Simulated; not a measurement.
# As2Mn2O6, r2SCAN: a self-consistent calculation at fixed positions

Program: an electronic-structure code (development build), plane waves with its own PAW datasets. The cell is a crystal's, with a point defect. It was generated, and needn't be a real material.

## Input

Lengths are in Å, energies in eV and positions fractional. Keys for the starting density, mixing and convergence are left out.

```yaml
crystal:
  lattice:
    - [3.382565, 4.393502, -0.005855]
    - [3.402766, -4.409064, -0.012608]
    - [1.076305, -0.00605, -4.697382]
  atoms:
    - { symbol: As, position: [0.780322, 0.759947, 0.434683] }
    - { symbol: As, position: [0.222865, 0.254163, 0.618281] }
    - { symbol: Mn, position: [0.68549, 0.320295, 0.044521] }
    - { symbol: Mn, position: [0.307642, 0.704397, 0.016961] }
    - { symbol: O, position: [0.610155, 0.627542, 0.721168] }
    - { symbol: O, position: [0.392191, 0.387751, 0.271185] }
    - { symbol: O, position: [0.000396, 0.944746, 0.520819] }
    - { symbol: O, position: [0.616117, 0.937323, 0.221174] }
    - { symbol: O, position: [0.362135, 0.063427, 0.788542] }
    - { symbol: O, position: [0.924912, 0.583787, 0.228987] }
kpoints:
  mp_grid: { grid: [4, 4, 4], shift: [0.0, 0.5, 0.5] }
magnetization:
  spin_polarized: false
scf:
  occupations: { method: fermi_dirac }
  lower_state_search: "off"
hamiltonian:
  pseudopotentials: { kind: paw }
  xc: r2scan
total_charge: 1
basis:
  ecutwfc: 500
```

## Result

- Free energy: -20946.1466 eV per cell, -2094.6147 eV per atom (its zero depends on the PAW datasets)
- Energy extrapolated to zero smearing: -20945.9158 eV per cell
- Valence electrons: 95
- k-points at the start of the run: 32
- Spin: not polarised

Electrons near each atom are the smooth valence density's integral over a sphere (radii in Å: As 1.40, Mn 1.40, O 0.95). The spheres may overlap, only waves up to 11 Å⁻¹ are summed, and the values aren't ionic charges.

| Atom | Electrons |
|---|---|
| As 1 | 17.56 |
| As 2 | 15.10 |
| Mn 3 | 14.01 |
| Mn 4 | 13.89 |
| O 5 | 5.97 |
| O 6 | 5.73 |
| O 7 | 6.02 |
| O 8 | 5.63 |
| O 9 | 5.77 |
| O 10 | 5.72 |

Long-wave Fourier components of the smooth valence density, as its integral over the cell times exp(-iG·r), in electrons:

| h k l | d, Å | Re | Im |
|---|---|---|---|
| 0 1 0 | 5.296 | -5.99 | 5.65 |
| 1 0 0 | 5.275 | -10.9 | 1.66 |
| 0 0 1 | 4.694 | 0.17 | -6.07 |
| 1 -1 0 | 4.401 | 14.4 | -7.00 |
| 0 1 1 | 3.881 | -1.03 | 3.78 |
| 1 0 1 | 3.869 | 0.13 | -3.62 |
| 1 1 0 | 3.305 | -6.48 | 1.10 |
| 0 1 -1 | 3.233 | -18.5 | -8.47 |
| 1 0 -1 | 3.231 | -30.5 | -1.44 |
| 1 -1 -1 | 3.213 | -39.1 | -10.3 |
| 1 -1 1 | 3.208 | -37.8 | 8.38 |
| 1 1 1 | 3.046 | 43.3 | -5.96 |
| 1 -2 0 | 2.686 | 12.1 | 3.65 |
| 2 -1 0 | 2.678 | 16.9 | -3.87 |

This state isn't known to be the ground state.
